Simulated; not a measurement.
# Sb8Te4, a composed functional: a self-consistent calculation at fixed positions

Program: an electronic-structure code (development build), plane waves with its own PAW datasets. The cell is a known structure type with other elements put in, at an estimated volume. It was generated, and needn't be a real material.

## Input

Lengths are in Å, energies in eV and positions fractional. Keys for the starting density, mixing and convergence are left out.

```yaml
crystal:
  lattice:
    - [8.703715, 0.0, 0.0]
    - [0.0, 4.819857, 0.0]
    - [3.40708, 0.0, 8.054175]
  atoms:
    - { symbol: Sb, position: [0.647, 0.152, 0.371] }
    - { symbol: Sb, position: [0.853, 0.652, 0.129] }
    - { symbol: Sb, position: [0.353, 0.848, 0.629] }
    - { symbol: Sb, position: [0.147, 0.348, 0.871] }
    - { symbol: Sb, position: [0.337, 0.837, 0.995] }
    - { symbol: Sb, position: [0.163, 0.337, 0.505] }
    - { symbol: Sb, position: [0.663, 0.163, 0.005] }
    - { symbol: Sb, position: [0.837, 0.663, 0.495] }
    - { symbol: Te, position: [0.029, 0.159, 0.243] }
    - { symbol: Te, position: [0.471, 0.659, 0.257] }
    - { symbol: Te, position: [0.971, 0.841, 0.757] }
    - { symbol: Te, position: [0.529, 0.341, 0.743] }
kpoints:
  mp_grid: { grid: [3, 4, 3], shift: [0.0, 0.5, 0.5] }
magnetization:
  spin_polarized: false
scf:
  occupations: { method: gaussian, width: 0.0115 }
  lower_state_search: "off"
hamiltonian:
  pseudopotentials: { kind: paw }
  xc:
    exchange: { pbe: { weight: 1.0, kappa: 0.971, mu: 0.151 } }
    correlation: lda
basis:
  ecutwfc: 420
```

## Result

- Free energy: -79773.4082 eV per cell, -6647.7840 eV per atom (its zero depends on the PAW datasets)
- Energy extrapolated to zero smearing: -79773.4075 eV per cell
- Valence electrons: 184
- k-points at the start of the run: 10
- Spin: not polarised

Electrons near each atom are the smooth valence density's integral over a sphere (radii in Å: Sb 1.40, Te 1.40). The spheres may overlap, only waves up to 11 Å⁻¹ are summed, and the values aren't ionic charges.

| Atom | Electrons |
|---|---|
| Sb 1 | 13.06 |
| Sb 2 | 13.06 |
| Sb 3 | 13.06 |
| Sb 4 | 13.06 |
| Sb 5 | 13.00 |
| Sb 6 | 13.00 |
| Sb 7 | 13.00 |
| Sb 8 | 13.00 |
| Te 9 | 14.12 |
| Te 10 | 14.12 |
| Te 11 | 14.12 |
| Te 12 | 14.12 |

Long-wave Fourier components of the smooth valence density, as the integral over the cell of the density times exp(-iG·r), in electrons:

| h k l | d, Å | Re | Im |
|---|---|---|---|
| 1 0 1 | 7.272 | 19.0 | 0.00 |
| 1 0 -1 | 4.820 | -22.2 | 0.00 |
| 0 1 1 | 4.136 | 6.42 | 0.00 |
| 0 1 -1 | 4.136 | 6.42 | 0.00 |
| 1 1 0 | 4.131 | -2.18 | 0.00 |
| 1 -1 0 | 4.131 | -2.18 | 0.00 |
| 0 0 2 | 4.027 | -5.11 | 0.00 |
| 1 1 1 | 4.018 | -10.3 | 0.00 |
| 1 -1 1 | 4.018 | 10.3 | 0.00 |
| 2 0 0 | 4.008 | 11.5 | 0.00 |
| 2 0 2 | 3.636 | -23.1 | 0.00 |
| 1 1 -1 | 3.408 | 30.6 | 0.00 |
| 1 -1 -1 | 3.408 | -30.6 | 0.00 |
| 1 1 2 | 3.225 | -47.2 | 0.00 |

This state isn't known to be the ground state.
